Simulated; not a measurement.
# I2S2Cs2, a composed functional: a self-consistent calculation at fixed positions

Program: an electronic-structure code (development build), plane waves with its own PAW datasets. The cell is a known structure type with other elements put in, at an estimated volume. It was generated, and needn't be a real material.

## Input

Lengths are in Å, energies in eV and positions fractional. Keys for the starting density, mixing and convergence are left out.

```yaml
crystal:
  lattice:
    - [4.910837, 0.0, 0.0]
    - [0.0, 4.910837, 0.0]
    - [0.0, 0.0, 8.053372]
  atoms:
    - { symbol: I, position: [0.0, 0.0, 0.0] }
    - { symbol: I, position: [0.5, 0.5, 0.0] }
    - { symbol: S, position: [0.0, 0.5, 0.1798] }
    - { symbol: S, position: [0.5, 0.0, 0.8202] }
    - { symbol: Cs, position: [0.0, 0.5, 0.6576] }
    - { symbol: Cs, position: [0.5, 0.0, 0.3424] }
kpoints:
  mp_grid: { grid: [2, 2, 1], shift: [0, 0, 0] }
magnetization:
  spin_polarized: false
scf:
  occupations: { method: cold, width: 0.111 }
hamiltonian:
  pseudopotentials: { kind: paw }
  xc:
    exchange: pbe
    correlation: pbe
    exx: { coeff: 0.381, omega: 0.288 }
basis:
  ecutwfc: 420
```

## Result

The hybrid ran on the mesh above. Its free energy and density were then corrected to a 4×4×3 mesh, by adding the change that a PBE run showed between the two meshes.

- Free energy: -28199.5791 eV per cell, -4699.9299 eV per atom (its zero depends on the PAW datasets)
- Valence electrons: 64
- k-points at the start of the run: 3
- Spin: not polarised

Electrons near each atom are the smooth valence density's integral over a sphere (radii in Å: I 1.40, S 1.32, Cs 1.40). The spheres may overlap, only waves up to 11 Å⁻¹ are summed, and the values aren't ionic charges.

| Atom | Electrons |
|---|---|
| I 1 | 15.05 |
| I 2 | 15.05 |
| S 3 | 5.16 |
| S 4 | 5.16 |
| Cs 5 | 6.69 |
| Cs 6 | 6.69 |

Long-wave Fourier components of the smooth valence density, as its integral over the cell times exp(-iG·r), in electrons:

| h k l | d, Å | Re | Im |
|---|---|---|---|
| 0 0 1 | 8.053 | 27.8 | 0.00 |
| 0 1 1 | 4.193 | 0.00 | -0.92 |
| 0 1 -1 | 4.193 | 0.00 | 0.92 |
| 1 0 1 | 4.193 | 0.00 | 0.92 |
| 1 0 -1 | 4.193 | 0.00 | -0.92 |
| 0 0 2 | 4.027 | 16.1 | 0.00 |
| 1 1 0 | 3.473 | 8.15 | 0.00 |
| 1 -1 0 | 3.473 | 8.15 | 0.00 |
| 1 1 1 | 3.189 | 22.5 | 0.00 |
| 1 1 -1 | 3.189 | 22.5 | 0.00 |
| 1 -1 1 | 3.189 | 22.5 | 0.00 |
| 1 -1 -1 | 3.189 | 22.5 | 0.00 |
| 0 1 2 | 3.114 | 0.00 | 9.98 |
| 0 1 -2 | 3.114 | 0.00 | -9.98 |

This state isn't known to be the ground state.
